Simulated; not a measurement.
# Sc10Pb6Hg, PBE: a self-consistent calculation at fixed positions

Program: an electronic-structure code (development build), plane waves with its own PAW datasets. The cell is a crystal's, with a point defect. It was generated, and needn't be a real material.

## Input

Lengths are in Å, energies in eV and positions fractional. Keys for the starting density, mixing and convergence are left out.

```yaml
crystal:
  lattice:
    - [8.538587, 0.093838, 0.084454]
    - [-4.188028, 7.091792, 0.002236]
    - [0.061423, 0.037341, 6.383074]
  atoms:
    - { symbol: Sc, position: [0.332188, 0.66813, 0.992994] }
    - { symbol: Sc, position: [0.666587, 0.332475, 0.49809] }
    - { symbol: Sc, position: [0.666919, 0.328881, 0.006522] }
    - { symbol: Sc, position: [0.340204, 0.670777, 0.510605] }
    - { symbol: Pb, position: [0.602823, 0.999113, 0.247899] }
    - { symbol: Pb, position: [0.608383, 0.599902, 0.749603] }
    - { symbol: Pb, position: [0.002542, 0.606429, 0.244207] }
    - { symbol: Pb, position: [0.387101, 0.995688, 0.74447] }
    - { symbol: Pb, position: [0.395256, 0.396546, 0.247134] }
    - { symbol: Pb, position: [0.992873, 0.39157, 0.745942] }
    - { symbol: Sc, position: [0.241282, 0.000571, 0.246952] }
    - { symbol: Sc, position: [0.238908, 0.236964, 0.753739] }
    - { symbol: Sc, position: [0.005646, 0.242794, 0.257769] }
    - { symbol: Sc, position: [0.755464, 0.998499, 0.750962] }
    - { symbol: Sc, position: [0.756806, 0.757984, 0.250133] }
    - { symbol: Sc, position: [0.992619, 0.75218, 0.750063] }
    - { symbol: Hg, position: [0.981117, 0.984411, 0.54934] }
kpoints:
  mp_grid: { grid: [3, 3, 3], shift: [0.0, 0.5, 0.0] }
magnetization:
  spin_polarized: false
scf:
  occupations: { method: fermi_dirac }
  lower_state_search: "off"
hamiltonian:
  pseudopotentials: { kind: paw }
  xc: pbe
basis:
  ecutwfc: 420
```

## Result

- Free energy: -106615.1505 eV per cell, -6271.4794 eV per atom (its zero depends on the PAW datasets)
- Energy extrapolated to zero smearing: -106614.9123 eV per cell
- Valence electrons: 214
- k-points at the start of the run: 14
- Spin: not polarised

Electrons near each atom are the smooth valence density's integral over a sphere (radii in Å: Sc 1.40, Pb 1.40, Hg 1.40). The spheres may overlap, only waves up to 11 Å⁻¹ are summed, and the values aren't ionic charges.

| Atom | Electrons |
|---|---|
| Sc 1 | 9.53 |
| Sc 2 | 9.54 |
| Sc 3 | 9.54 |
| Sc 4 | 9.54 |
| Pb 5 | 12.32 |
| Pb 6 | 12.32 |
| Pb 7 | 12.30 |
| Pb 8 | 12.33 |
| Pb 9 | 12.31 |
| Pb 10 | 12.31 |
| Sc 11 | 9.50 |
| Sc 12 | 9.59 |
| Sc 13 | 9.49 |
| Sc 14 | 9.76 |
| Sc 15 | 9.52 |
| Sc 16 | 9.76 |
| Hg 17 | 19.21 |

Long-wave Fourier components of the smooth valence density, as its integral over the cell times exp(-iG·r), in electrons:

| h k l | d, Å | Re | Im |
|---|---|---|---|
| 1 0 0 | 7.399 | 5.89 | 2.47 |
| 1 -1 0 | 7.255 | 5.89 | -0.52 |
| 0 1 0 | 7.137 | 6.22 | 1.95 |
| 0 0 1 | 6.382 | -16.9 | 6.03 |
| 1 0 1 | 4.888 | -16.1 | 3.19 |
| 1 -1 1 | 4.817 | -15.8 | 3.62 |
| 0 1 1 | 4.785 | -17.2 | 3.52 |
| 1 0 -1 | 4.779 | -14.7 | -7.59 |
| 1 -1 -1 | 4.767 | -15.4 | -5.52 |
| 0 1 -1 | 4.730 | -14.2 | -5.88 |
| 2 -1 0 | 4.268 | 6.98 | 1.63 |
| 1 1 0 | 4.196 | 6.40 | 1.56 |
| 1 -2 0 | 4.117 | 6.60 | -0.46 |
| 2 0 0 | 3.699 | 11.4 | 3.82 |

This state isn't known to be the ground state.
